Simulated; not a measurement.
# Pb3C6Se6, a composed functional: a self-consistent calculation at fixed positions

Program: an electronic-structure code (development build), plane waves with its own PAW datasets. The cell is a known structure type with other elements put in, at an estimated volume, with no exact symmetry. It was generated, and needn't be a real material.

## Input

Lengths are in Å, energies in eV and positions fractional. Keys for the starting density, mixing and convergence are left out.

```yaml
crystal:
  lattice:
    - [9.18123963, 0.04274621, 0.05507325]
    - [-4.55359514, 8.22509774, -0.0931076]
    - [0.02431356, -0.03342644, 4.13847396]
  atoms:
    - { symbol: Pb, position: [0.499528, 0.500021, 0.500166] }
    - { symbol: Pb, position: [0.999169, 0.499506, 0.504212] }
    - { symbol: Pb, position: [0.497093, 0.99837, 0.5078] }
    - { symbol: C, position: [0.910566, 0.822827, 0.000112] }
    - { symbol: C, position: [0.084812, 0.910295, 0.003164] }
    - { symbol: C, position: [0.174346, 0.088815, 0.000211] }
    - { symbol: C, position: [0.087258, 0.176934, 0.995804] }
    - { symbol: C, position: [0.912018, 0.090973, 0.995618] }
    - { symbol: C, position: [0.824933, 0.916743, 0.005027] }
    - { symbol: Se, position: [0.795769, 0.595025, 0.99537] }
    - { symbol: Se, position: [0.206856, 0.795756, 0.003504] }
    - { symbol: Se, position: [0.407756, 0.203129, 0.992144] }
    - { symbol: Se, position: [0.206374, 0.412989, 0.009754] }
    - { symbol: Se, position: [0.797631, 0.205429, 0.998339] }
    - { symbol: Se, position: [0.592483, 0.793981, 0.999174] }
kpoints:
  mp_grid: { grid: [3, 3, 4], shift: [0.0, 0.5, 0.0] }
magnetization:
  spin_polarized: false
scf:
  occupations: { method: fermi_dirac }
  lower_state_search: "off"
hamiltonian:
  pseudopotentials: { kind: paw }
  xc: { exchange: rpw86, correlation: pbe }
basis:
  ecutwfc: 420
```

## Result

- Free energy: -70512.2494 eV per cell, -4700.8166 eV per atom (its zero depends on the PAW datasets)
- Energy extrapolated to zero smearing: -70512.2448 eV per cell
- Valence electrons: 162
- k-points at the start of the run: 19
- Spin: not polarised

Electrons near each atom are the smooth valence density's integral over a sphere (radii in Å: Pb 1.40, C 1.06, Se 1.40). The spheres may overlap, only waves up to 11 Å⁻¹ are summed, and the values aren't ionic charges.

| Atom | Electrons |
|---|---|
| Pb 1 | 11.85 |
| Pb 2 | 11.84 |
| Pb 3 | 11.86 |
| C 4 | 4.52 |
| C 5 | 4.45 |
| C 6 | 4.47 |
| C 7 | 4.51 |
| C 8 | 4.55 |
| C 9 | 4.46 |
| Se 10 | 15.24 |
| Se 11 | 15.21 |
| Se 12 | 15.23 |
| Se 13 | 15.15 |
| Se 14 | 15.30 |
| Se 15 | 15.24 |

Long-wave Fourier components of the smooth valence density, as its integral over the cell times exp(-iG·r), in electrons:

| h k l | d, Å | Re | Im |
|---|---|---|---|
| 0 1 0 | 8.245 | -5.11 | 0.64 |
| 1 0 0 | 8.053 | -4.94 | -0.24 |
| 1 -1 0 | 7.990 | -4.71 | 0.46 |
| 1 1 0 | 4.736 | -19.1 | -0.32 |
| 1 -2 0 | 4.697 | -19.3 | -1.06 |
| 2 -1 0 | 4.590 | -19.1 | 1.21 |
| 0 0 1 | 4.138 | 65.7 | 0.88 |
| 0 2 0 | 4.123 | -1.85 | -0.64 |
| 2 0 0 | 4.027 | -2.15 | 1.45 |
| 2 -2 0 | 3.995 | -1.38 | -0.31 |
| 0 1 -1 | 3.722 | 13.4 | -0.25 |
| 1 -1 1 | 3.702 | 15.4 | 0.04 |
| 1 0 1 | 3.684 | 12.8 | -0.73 |
| 1 0 -1 | 3.676 | 14.9 | 0.99 |

This state isn't known to be the ground state.
